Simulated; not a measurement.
# Y2As4Cu2NdBaFe2O5, PBE: a self-consistent calculation at fixed positions

Program: an electronic-structure code (development build), plane waves with its own PAW datasets. The cell is a stack of two films. It was generated, and needn't be a real material.

## Input

Lengths are in Å, energies in eV and positions fractional. Keys for the starting density, mixing and convergence are left out.

```yaml
crystal:
  lattice:
    - [4.013039, 0.079153, 0.085682]
    - [0.079027, 4.033844, -0.058008]
    - [0.395222, -0.267998, 17.912598]
  atoms:
    - { symbol: "Y", position: [0.250025, 0.471702, 0.44383] }
    - { symbol: "Y", position: [0.782799, 0.960234, 0.184529] }
    - { symbol: As, position: [0.735095, 0.432819, 0.310864] }
    - { symbol: As, position: [0.27078, 0.943681, 0.315951] }
    - { symbol: As, position: [0.775958, 0.994991, 0.494047] }
    - { symbol: As, position: [0.226104, 0.475849, 0.132702] }
    - { symbol: Cu, position: [0.785264, 0.474836, 0.040125] }
    - { symbol: Cu, position: [0.307834, 0.920838, 0.041493] }
    - { symbol: Nd, position: [0.805768, 0.917168, 0.699959] }
    - { symbol: Ba, position: [0.809403, 0.898314, 0.914899] }
    - { symbol: Fe, position: [0.3126, 0.400009, 0.593877] }
    - { symbol: Fe, position: [0.320585, 0.399344, 0.794697] }
    - { symbol: O, position: [0.302705, 0.404746, 0.91392] }
    - { symbol: O, position: [0.268405, 0.9147, 0.617917] }
    - { symbol: O, position: [0.32461, 0.910998, 0.790408] }
    - { symbol: O, position: [0.820738, 0.378965, 0.621725] }
    - { symbol: O, position: [0.797912, 0.414127, 0.781584] }
kpoints:
  mp_grid: { grid: [5, 5, 1], shift: [0.0, 0.0, 0.5] }
magnetization:
  spin_polarized: false
scf:
  occupations: { method: fermi_dirac }
  lower_state_search: "off"
hamiltonian:
  pseudopotentials: { kind: paw }
  xc: pbe
basis:
  ecutwfc: 420
```

## Result

- Free energy: -65455.0267 eV per cell, -3850.2957 eV per atom (its zero depends on the PAW datasets)
- Energy extrapolated to zero smearing: -65454.5685 eV per cell
- Valence electrons: 206
- k-points at the start of the run: 13
- Spin: not polarised

Electrons near each atom are the smooth valence density's integral over a sphere (radii in Å: Y 1.40, As 1.40, Cu 1.40, Nd 1.40, Ba 1.40, Fe 1.40, O 0.95). The spheres may overlap, only waves up to 11 Å⁻¹ are summed, and the values aren't ionic charges.

| Atom | Electrons |
|---|---|
| Y 1 | 8.92 |
| Y 2 | 8.92 |
| As 3 | 13.96 |
| As 4 | 13.97 |
| As 5 | 13.89 |
| As 6 | 14.19 |
| Cu 7 | 18.38 |
| Cu 8 | 18.36 |
| Nd 9 | 11.51 |
| Ba 10 | 7.42 |
| Fe 11 | 15.64 |
| Fe 12 | 15.88 |
| O 13 | 5.48 |
| O 14 | 5.58 |
| O 15 | 5.61 |
| O 16 | 5.58 |
| O 17 | 5.62 |

Long-wave Fourier components of the smooth valence density, as its integral over the cell times exp(-iG·r), in electrons:

| h k l | d, Å | Re | Im |
|---|---|---|---|
| 0 0 1 | 17.894 | 8.75 | 2.83 |
| 0 0 2 | 8.947 | 5.68 | -18.8 |
| 0 0 3 | 5.965 | 14.1 | -18.0 |
| 0 0 4 | 4.473 | 6.51 | -46.7 |
| 0 1 0 | 4.030 | -14.2 | -8.03 |
| 1 0 0 | 4.008 | -6.22 | -15.1 |
| 0 1 -1 | 3.958 | -18.0 | 13.1 |
| 1 0 1 | 3.948 | 5.02 | -9.29 |
| 0 1 1 | 3.906 | -1.18 | 5.30 |
| 1 0 -1 | 3.874 | -6.75 | -0.48 |
| 1 0 2 | 3.720 | -0.76 | -4.19 |
| 0 1 -2 | 3.717 | -0.27 | 0.09 |
| 0 1 2 | 3.633 | 2.71 | 7.85 |
| 1 0 -2 | 3.599 | 4.44 | 6.60 |

This state isn't known to be the ground state.
